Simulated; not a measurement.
# N2F6H6Sn2, r2SCAN: a self-consistent calculation at fixed positions

Program: an electronic-structure code (development build), plane waves with its own PAW datasets. The cell is a known structure type with other elements put in, then strained and with its atoms displaced. It was generated, and needn't be a real material.

## Input

Lengths are in Å, energies in eV and positions fractional. Keys for the starting density, mixing and convergence are left out.

```yaml
crystal:
  lattice:
    - [-5.621718, 0.007618, -0.041238]
    - [0.007618, -5.690086, 0.004006]
    - [0.033544, 2.841415, 5.208378]
  atoms:
    - { symbol: "N", position: [0.765575, 0.341785, 0.180207] }
    - { symbol: "N", position: [0.233768, 0.845775, 0.180619] }
    - { symbol: F, position: [0.728248, 0.953075, 0.408789] }
    - { symbol: F, position: [0.269213, 0.460618, 0.414792] }
    - { symbol: F, position: [0.49634, 0.399964, 0.81565] }
    - { symbol: F, position: [0.502079, 0.912156, 0.823016] }
    - { symbol: H, position: [0.72008, 0.544607, 0.271241] }
    - { symbol: H, position: [0.277828, 0.734156, 0.278333] }
    - { symbol: H, position: [0.282813, 0.040486, 0.26723] }
    - { symbol: H, position: [0.706346, 0.225795, 0.274228] }
    - { symbol: Sn, position: [0.753178, 0.153995, 0.804159] }
    - { symbol: Sn, position: [0.247109, 0.64835, 0.793813] }
    - { symbol: H, position: [0.932832, 0.365928, 0.23655] }
    - { symbol: H, position: [0.067719, 0.871645, 0.245375] }
    - { symbol: F, position: [0.00744, 0.381646, 0.772373] }
    - { symbol: F, position: [0.001279, 0.886633, 0.771012] }
kpoints:
  mp_grid: { grid: [3, 4, 4], shift: [0.0, 0.0, 0.5] }
magnetization:
  spin_polarized: false
scf:
  occupations: { method: fermi_dirac }
  lower_state_search: "off"
hamiltonian:
  pseudopotentials: { kind: paw }
  xc: r2scan
basis:
  ecutwfc: 500
```

## Result

- Free energy: -17803.0628 eV per cell, -1112.6914 eV per atom (its zero depends on the PAW datasets)
- Energy extrapolated to zero smearing: -17803.0406 eV per cell
- Valence electrons: 86
- k-points at the start of the run: 24
- Spin: not polarised

Electrons near each atom are the smooth valence density's integral over a sphere (radii in Å: N 1.02, F 0.96, H 0.66, Sn 1.40). The spheres may overlap, only waves up to 11 Å⁻¹ are summed, and the values aren't ionic charges.

| Atom | Electrons |
|---|---|
| N 1 | 5.59 |
| N 2 | 5.60 |
| F 3 | 6.73 |
| F 4 | 6.76 |
| F 5 | 6.82 |
| F 6 | 6.82 |
| H 7 | 0.88 |
| H 8 | 0.84 |
| H 9 | 0.96 |
| H 10 | 0.79 |
| Sn 11 | 12.96 |
| Sn 12 | 12.94 |
| H 13 | 1.03 |
| H 14 | 1.00 |
| F 15 | 6.83 |
| F 16 | 6.83 |

Long-wave Fourier components of the smooth valence density, as its integral over the cell times exp(-iG·r), in electrons:

| h k l | d, Å | Re | Im |
|---|---|---|---|
| 1 0 0 | 5.621 | 0.36 | -0.45 |
| 0 0 1 | 5.210 | 6.21 | 26.4 |
| 0 1 0 | 4.997 | 0.20 | -0.53 |
| 0 1 -1 | 4.991 | 0.01 | -0.54 |
| 1 0 -1 | 3.849 | -2.29 | -0.16 |
| 1 0 1 | 3.794 | -0.81 | 1.49 |
| 1 -1 0 | 3.752 | -19.9 | 16.9 |
| 1 1 -1 | 3.741 | 20.0 | -17.1 |
| 1 -1 1 | 3.724 | -20.0 | -16.9 |
| 1 1 0 | 3.717 | 19.5 | 17.2 |
| 0 1 1 | 2.966 | 1.34 | -1.09 |
| 0 1 -2 | 2.963 | -0.49 | -0.64 |
| 0 2 -1 | 2.845 | -12.1 | 1.47 |
| 2 0 0 | 2.811 | -12.2 | -0.70 |

This state isn't known to be the ground state.
